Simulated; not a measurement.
# O6AuGd3, a composed functional +U: a self-consistent calculation at fixed positions

Program: an electronic-structure code (development build), plane waves with its own PAW datasets. The cell is disordered. It was generated, and needn't be a real material.

## Input

Lengths are in Å, energies in eV and positions fractional. Keys for the starting density, mixing and convergence are left out.

```yaml
crystal:
  lattice:
    - [5.187679, -0.526683, -0.426343]
    - [1.092944, 5.812177, -0.096659]
    - [-0.60146, -0.151165, 5.001322]
  atoms:
    - { symbol: O, position: [0.585307, 0.551489, 0.445243] }
    - { symbol: O, position: [0.751251, 0.775067, 0.608141] }
    - { symbol: Au, position: [0.462962, 0.496149, 0.816719] }
    - { symbol: Gd, position: [0.547298, 0.969383, 0.986761] }
    - { symbol: O, position: [0.246144, 0.208906, 0.316919] }
    - { symbol: O, position: [0.042196, 0.727525, 0.87827] }
    - { symbol: Gd, position: [0.990391, 0.285343, 0.847698] }
    - { symbol: Gd, position: [0.146711, 0.777471, 0.389428] }
    - { symbol: O, position: [0.750515, 0.034957, 0.476308] }
    - { symbol: O, position: [0.678351, 0.343812, 0.221979] }
kpoints:
  mp_grid: { grid: [4, 3, 4], shift: [0.5, 0.5, 0.0] }
magnetization:
  spin_polarized: false
scf:
  occupations: { method: cold, width: 0.0114 }
hamiltonian:
  pseudopotentials: { kind: paw }
  xc: { exchange: { pbe: 0.18, rpbe: 0.82 }, correlation: lyp }
  hubbard:
    projectors: all-electron-ortho-atomic
    sites:
      - { species: Gd, l: f, u_eff: 5.3 }
      - { species: O, l: p, u_eff: 6.01 }
basis:
  ecutwfc: 420
```

## Result

- Free energy: -44517.3453 eV per cell, -4451.7345 eV per atom (its zero depends on the PAW datasets)
- Energy extrapolated to zero smearing: -44517.3453 eV per cell
- Valence electrons: 109
- k-points at the start of the run: 24
- Spin: not polarised

Electrons near each atom are the smooth valence density's integral over a sphere (radii in Å: O 0.95, Au 1.40, Gd 1.40). The spheres may overlap, only waves up to 11 Å⁻¹ are summed, and the values aren't ionic charges.

| Atom | Electrons |
|---|---|
| O 1 | 5.54 |
| O 2 | 5.53 |
| Au 3 | 17.90 |
| Gd 4 | 15.89 |
| O 5 | 5.58 |
| O 6 | 5.60 |
| Gd 7 | 15.87 |
| Gd 8 | 15.83 |
| O 9 | 5.53 |
| O 10 | 5.51 |

Eigenvalues of the Hubbard occupation matrices (for one spin):

- O 1 2p: 0.51 0.81 0.93
- O 2 2p: 0.57 0.68 0.93
- Gd 4 4f: 0.00 0.00 0.00 0.97 0.98 0.99 0.99
- O 5 2p: 0.80 0.84 0.88
- O 6 2p: 0.68 0.88 0.89
- Gd 7 4f: 0.00 0.00 0.00 0.94 0.98 0.99 0.99
- Gd 8 4f: 0.00 0.00 0.00 0.91 0.99 0.99 0.99
- O 9 2p: 0.47 0.89 0.93
- O 10 2p: 0.58 0.82 0.93

Long-wave Fourier components of the smooth valence density, as its integral over the cell times exp(-iG·r), in electrons:

| h k l | d, Å | Re | Im |
|---|---|---|---|
| 0 1 0 | 5.885 | -3.84 | 3.84 |
| 1 0 0 | 5.116 | -7.58 | 1.30 |
| 0 0 1 | 4.935 | 5.79 | 11.9 |
| 1 1 0 | 4.011 | 10.5 | 3.18 |
| 1 0 -1 | 3.950 | -3.77 | 2.49 |
| 0 1 -1 | 3.882 | -2.27 | -0.38 |
| 1 -1 0 | 3.727 | -0.41 | 5.93 |
| 0 1 1 | 3.688 | 3.39 | -25.9 |
| 1 1 -1 | 3.441 | -16.2 | -4.57 |
| 1 0 1 | 3.254 | -12.9 | 0.10 |
| 1 -1 -1 | 3.139 | 7.51 | 0.56 |
| 0 2 0 | 2.942 | -4.93 | 9.85 |
| 1 1 1 | 2.863 | -8.24 | -7.07 |
| 1 -1 1 | 2.833 | -27.6 | 19.7 |

This state isn't known to be the ground state.
